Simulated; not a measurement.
# Ti2Cl4, r2SCAN: a self-consistent calculation at fixed positions

Program: an electronic-structure code (development build), plane waves with its own PAW datasets. The cell is a known structure type with other elements put in, at an estimated volume. It was generated, and needn't be a real material.

## Input

Lengths are in Å, energies in eV and positions fractional. Keys for the starting density, mixing and convergence are left out.

```yaml
crystal:
  lattice:
    - [6.08762394, 0.0, 0.0]
    - [0.0, 6.08762394, 0.0]
    - [0.0, 0.0, 4.00170981]
  atoms:
    - { symbol: Ti, position: [0.0, 0.0, 0.0], spin: 2.0 }
    - { symbol: Ti, position: [0.5, 0.5, 0.5], spin: 2.0 }
    - { symbol: Cl, position: [0.304, 0.304, 0.0] }
    - { symbol: Cl, position: [0.696, 0.696, 0.0] }
    - { symbol: Cl, position: [0.804, 0.196, 0.5] }
    - { symbol: Cl, position: [0.196, 0.804, 0.5] }
kpoints:
  mp_grid: { grid: [3, 3, 5], shift: [0.5, 0.5, 0.5] }
magnetization:
  spin_polarized: true
scf:
  occupations: { method: gaussian, width: 0.0404 }
hamiltonian:
  pseudopotentials: { kind: paw }
  xc: r2scan
basis:
  ecutwfc: 500
```

## Result

- Free energy: -9353.2790 eV per cell, -1558.8798 eV per atom (its zero depends on the PAW datasets)
- Energy extrapolated to zero smearing: -9353.2790 eV per cell
- Valence electrons: 52
- k-points at the start of the run: 9
- Spin: collinear
- Total spin moment of the cell: about 4.0 μB

Electrons near each atom are the smooth valence density's integral over a sphere (radii in Å: Ti 1.40, Cl 1.28). The spheres may overlap, only waves up to 11 Å⁻¹ are summed, and the values aren't ionic charges. The spin moments are the program's own, from other spheres that don't overlap.

| Atom | Electrons | Spin moment, μB |
|---|---|---|
| Ti 1 | 10.58 | 1.61 |
| Ti 2 | 10.58 | 1.61 |
| Cl 3 | 6.27 | 0.00 |
| Cl 4 | 6.27 | 0.00 |
| Cl 5 | 6.27 | 0.00 |
| Cl 6 | 6.27 | 0.00 |

Long-wave Fourier components of the smooth valence density, as its integral over the cell times exp(-iG·r), in electrons:

| h k l | d, Å | Re | Im |
|---|---|---|---|
| 1 1 0 | 4.305 | 20.2 | 0.00 |
| 1 -1 0 | 4.305 | 20.2 | 0.00 |
| 0 1 1 | 3.344 | 10.3 | 0.00 |
| 0 1 -1 | 3.344 | 10.3 | 0.00 |
| 1 0 1 | 3.344 | 10.3 | 0.00 |
| 1 0 -1 | 3.344 | 10.3 | 0.00 |
| 0 2 0 | 3.044 | 3.73 | 0.00 |
| 2 0 0 | 3.044 | 3.73 | 0.00 |
| 1 1 1 | 2.931 | -12.0 | 0.00 |
| 1 1 -1 | 2.931 | -12.0 | 0.00 |
| 1 -1 1 | 2.931 | 12.0 | 0.00 |
| 1 -1 -1 | 2.931 | 12.0 | 0.00 |
| 1 2 0 | 2.723 | 7.16 | 0.00 |
| 1 -2 0 | 2.723 | -7.16 | 0.00 |

This state isn't known to be the ground state.
